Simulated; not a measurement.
# Ba2Zr2F12Zn, PBE: a self-consistent calculation at fixed positions

Program: an electronic-structure code (development build), plane waves with its own PAW datasets. The cell is a crystal's, with a point defect. It was generated, and needn't be a real material.

## Input

Lengths are in Å, energies in eV and positions fractional. Keys for the starting density, mixing and convergence are left out.

```yaml
crystal:
  lattice:
    - [3.887094, 5.769384, 0.002145]
    - [3.889755, -5.771184, 0.004431]
    - [-0.004718, 0.001109, -5.59109]
  atoms:
    - { symbol: Ba, position: [0.245597, 0.754021, 0.570887] }
    - { symbol: Ba, position: [0.754382, 0.253313, 0.439038] }
    - { symbol: Zr, position: [0.236511, 0.237493, 0.011693] }
    - { symbol: Zr, position: [0.750591, 0.752162, 0.987195] }
    - { symbol: F, position: [0.432762, 0.57363, 0.842997] }
    - { symbol: F, position: [0.078155, 0.927695, 0.845604] }
    - { symbol: F, position: [0.559454, 0.416373, 0.150813] }
    - { symbol: F, position: [0.946249, 0.086619, 0.165876] }
    - { symbol: F, position: [0.684822, 0.929222, 0.748011] }
    - { symbol: F, position: [0.819536, 0.578484, 0.763765] }
    - { symbol: F, position: [0.933826, 0.672695, 0.260696] }
    - { symbol: F, position: [0.578944, 0.827125, 0.270381] }
    - { symbol: F, position: [0.335872, 0.074357, 0.239206] }
    - { symbol: F, position: [0.179993, 0.436028, 0.246498] }
    - { symbol: F, position: [0.077564, 0.319819, 0.748122] }
    - { symbol: F, position: [0.431485, 0.190755, 0.763525] }
    - { symbol: Zn, position: [0.93485, 0.374907, 0.950712] }
kpoints:
  mp_grid: { grid: [3, 3, 3], shift: [0.0, 0.0, 0.0] }
magnetization:
  spin_polarized: false
scf:
  occupations: { method: fermi_dirac }
  lower_state_search: "off"
hamiltonian:
  pseudopotentials: { kind: paw }
  xc: pbe
basis:
  ecutwfc: 420
```

## Result

- Free energy: -33307.0332 eV per cell, -1959.2372 eV per atom (its zero depends on the PAW datasets)
- Energy extrapolated to zero smearing: -33307.0054 eV per cell
- Valence electrons: 140
- k-points at the start of the run: 14
- Spin: not polarised

Electrons near each atom are the smooth valence density's integral over a sphere (radii in Å: Ba 1.40, Zr 1.40, F 0.96, Zn 1.40). The spheres may overlap, only waves up to 11 Å⁻¹ are summed, and the values aren't ionic charges.

| Atom | Electrons |
|---|---|
| Ba 1 | 7.35 |
| Ba 2 | 7.40 |
| Zr 3 | 10.37 |
| Zr 4 | 10.16 |
| F 5 | 6.73 |
| F 6 | 6.75 |
| F 7 | 6.72 |
| F 8 | 6.76 |
| F 9 | 6.74 |
| F 10 | 6.79 |
| F 11 | 6.70 |
| F 12 | 6.70 |
| F 13 | 6.74 |
| F 14 | 6.74 |
| F 15 | 6.92 |
| F 16 | 6.72 |
| Zn 17 | 12.50 |

Long-wave Fourier components of the smooth valence density, as its integral over the cell times exp(-iG·r), in electrons:

| h k l | d, Å | Re | Im |
|---|---|---|---|
| 0 1 0 | 6.451 | -7.32 | -8.73 |
| 1 0 0 | 6.448 | 10.6 | 3.65 |
| 1 -1 0 | 5.770 | 11.0 | 3.37 |
| 0 0 1 | 5.591 | 30.6 | 3.36 |
| 0 1 -1 | 4.228 | -4.75 | -6.32 |
| 1 0 -1 | 4.227 | 9.51 | -0.12 |
| 1 0 1 | 4.222 | 7.30 | 4.43 |
| 0 1 1 | 4.221 | -8.42 | -10.7 |
| 1 -1 1 | 4.016 | 23.5 | 0.30 |
| 1 -1 -1 | 4.015 | 24.8 | 2.09 |
| 1 1 0 | 3.888 | -22.0 | -8.84 |
| 1 -2 0 | 3.449 | 3.99 | -7.38 |
| 2 -1 0 | 3.447 | -9.80 | 0.38 |
| 0 2 0 | 3.225 | -8.23 | 7.94 |

This state isn't known to be the ground state.
